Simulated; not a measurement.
# Au3Ce3In3, PBE: a self-consistent calculation at fixed positions

Program: an electronic-structure code (development build), plane waves with its own PAW datasets. The cell is a known structure type with other elements put in, at an estimated volume. It was generated, and needn't be a real material.

## Input

Lengths are in Å, energies in eV and positions fractional. Keys for the starting density, mixing and convergence are left out.

```yaml
crystal:
  lattice:
    - [7.815516, 0.0, 0.0]
    - [-3.907758, 6.76844, 0.0]
    - [0.0, 0.0, 4.039708]
  atoms:
    - { symbol: Au, position: [0.0, 0.0, 0.5] }
    - { symbol: Au, position: [0.3333, 0.6667, 0.0] }
    - { symbol: Au, position: [0.6667, 0.3333, 0.0] }
    - { symbol: Ce, position: [0.595, 0.0, 0.5], spin: 1.0 }
    - { symbol: Ce, position: [0.405, 0.405, 0.5], spin: 1.0 }
    - { symbol: Ce, position: [0.0, 0.595, 0.5], spin: 1.0 }
    - { symbol: In, position: [0.255, 0.0, 0.0] }
    - { symbol: In, position: [0.745, 0.745, 0.0] }
    - { symbol: In, position: [0.0, 0.255, 0.0] }
kpoints:
  mp_grid: { grid: [3, 3, 5], shift: [0.0, 0.0, 0.5] }
magnetization:
  spin_polarized: true
  magnetic_field: 59.9
scf:
  occupations: { method: gaussian, width: 0.0669 }
hamiltonian:
  pseudopotentials: { kind: paw }
  xc: pbe
basis:
  ecutwfc: 420
```

## Result

- Free energy: -75973.8402 eV per cell, -8441.5378 eV per atom (its zero depends on the PAW datasets)
- Energy extrapolated to zero smearing: -75973.8206 eV per cell
- Valence electrons: 132
- k-points at the start of the run: 23 (the crystal's symmetry wasn't imposed)
- Spin: collinear
- Total spin moment of the cell: about 2.3 μB

Electrons near each atom are the smooth valence density's integral over a sphere (radii in Å: Au 1.40, Ce 1.40, In 1.40). The spheres may overlap, only waves up to 11 Å⁻¹ are summed, and the values aren't ionic charges. The spin moments are the program's own, from other spheres that don't overlap.

| Atom | Electrons | Spin moment, μB |
|---|---|---|
| Au 1 | 17.98 | 0.01 |
| Au 2 | 17.94 | -0.01 |
| Au 3 | 17.94 | -0.01 |
| Ce 4 | 9.33 | 0.73 |
| Ce 5 | 9.33 | 0.73 |
| Ce 6 | 9.33 | 0.73 |
| In 7 | 11.56 | 0.00 |
| In 8 | 11.56 | 0.00 |
| In 9 | 11.56 | 0.00 |

Long-wave Fourier components of the smooth valence density, as its integral over the cell times exp(-iG·r), in electrons:

| h k l | d, Å | Re | Im |
|---|---|---|---|
| 0 1 0 | 6.768 | 4.42 | 0.00 |
| 1 0 0 | 6.768 | 4.42 | 0.00 |
| 1 -1 0 | 6.768 | 4.40 | 0.00 |
| 0 0 1 | 4.040 | 22.1 | 0.00 |
| 1 1 0 | 3.908 | 24.2 | -5.50 |
| 1 -2 0 | 3.908 | 24.2 | -5.50 |
| 2 -1 0 | 3.908 | 24.2 | 5.50 |
| 0 1 1 | 3.469 | -14.6 | 0.00 |
| 0 1 -1 | 3.469 | -14.6 | 0.00 |
| 1 0 1 | 3.469 | -14.6 | 0.00 |
| 1 0 -1 | 3.469 | -14.6 | 0.00 |
| 1 -1 1 | 3.469 | -14.6 | 0.00 |
| 1 -1 -1 | 3.469 | -14.6 | 0.00 |
| 0 2 0 | 3.384 | 1.10 | 0.00 |

This state isn't known to be the ground state. An open f shell has many self-consistent states, and a run often ends in a higher one.
